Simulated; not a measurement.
# Cd2W2O8, PBE: a self-consistent calculation at fixed positions

Program: an electronic-structure code (development build), plane waves with its own PAW datasets. The cell is a known structure type with other elements put in, at an estimated volume. It was generated, and needn't be a real material.

## Input

Lengths are in Å, energies in eV and positions fractional. Keys for the starting density, mixing and convergence are left out.

```yaml
crystal:
  lattice:
    - [4.977796, 0.0, 0.0]
    - [0.0, 6.067408, 0.0]
    - [-0.05769, 0.0, 5.225614]
  atoms:
    - { symbol: Cd, position: [0.5, 0.68733, 0.25] }
    - { symbol: Cd, position: [0.5, 0.31267, 0.75] }
    - { symbol: W, position: [0.0, 0.18063, 0.25] }
    - { symbol: W, position: [0.0, 0.81937, 0.75] }
    - { symbol: O, position: [0.24389, 0.35643, 0.38851] }
    - { symbol: O, position: [0.75611, 0.35643, 0.11149] }
    - { symbol: O, position: [0.75611, 0.64357, 0.61149] }
    - { symbol: O, position: [0.24389, 0.64357, 0.88851] }
    - { symbol: O, position: [0.1995, 0.89387, 0.47628] }
    - { symbol: O, position: [0.8005, 0.89387, 0.02372] }
    - { symbol: O, position: [0.8005, 0.10613, 0.52372] }
    - { symbol: O, position: [0.1995, 0.10613, 0.97628] }
kpoints:
  mp_grid: { grid: [4, 3, 4], shift: [0.5, 0.0, 0.0] }
magnetization:
  spin_polarized: false
scf:
  occupations: { method: cold, width: 0.0536 }
  lower_state_search: "off"
hamiltonian:
  pseudopotentials: { kind: paw }
  xc: pbe
basis:
  ecutwfc: 420
```

## Result

- Free energy: -41819.7820 eV per cell, -3484.9818 eV per atom (its zero depends on the PAW datasets)
- Energy extrapolated to zero smearing: -41819.7820 eV per cell
- Valence electrons: 116
- k-points at the start of the run: 16
- Spin: not polarised

Electrons near each atom are the smooth valence density's integral over a sphere (radii in Å: Cd 1.40, W 1.40, O 0.95). The spheres may overlap, only waves up to 11 Å⁻¹ are summed, and the values aren't ionic charges.

| Atom | Electrons |
|---|---|
| Cd 1 | 18.56 |
| Cd 2 | 18.56 |
| W 3 | 14.06 |
| W 4 | 14.06 |
| O 5 | 5.78 |
| O 6 | 5.78 |
| O 7 | 5.78 |
| O 8 | 5.78 |
| O 9 | 5.80 |
| O 10 | 5.80 |
| O 11 | 5.80 |
| O 12 | 5.80 |

Long-wave Fourier components of the smooth valence density, as its integral over the cell times exp(-iG·r), in electrons:

| h k l | d, Å | Re | Im |
|---|---|---|---|
| 0 1 0 | 6.067 | -0.21 | 0.00 |
| 1 0 0 | 4.978 | -5.13 | 0.00 |
| 0 1 1 | 3.959 | 3.66 | 0.00 |
| 0 1 -1 | 3.959 | -3.66 | 0.00 |
| 1 1 0 | 3.848 | 23.7 | 0.00 |
| 1 -1 0 | 3.848 | 23.7 | 0.00 |
| 1 1 -1 | 3.111 | 38.9 | 0.00 |
| 1 -1 -1 | 3.111 | -38.9 | 0.00 |
| 1 1 1 | 3.086 | -38.1 | 0.00 |
| 1 -1 1 | 3.086 | 38.1 | 0.00 |
| 0 2 0 | 3.034 | -28.5 | 0.00 |
| 0 2 1 | 2.624 | -14.1 | 0.00 |
| 0 2 -1 | 2.624 | 14.1 | 0.00 |
| 0 0 2 | 2.613 | -18.1 | 0.00 |

This state isn't known to be the ground state.
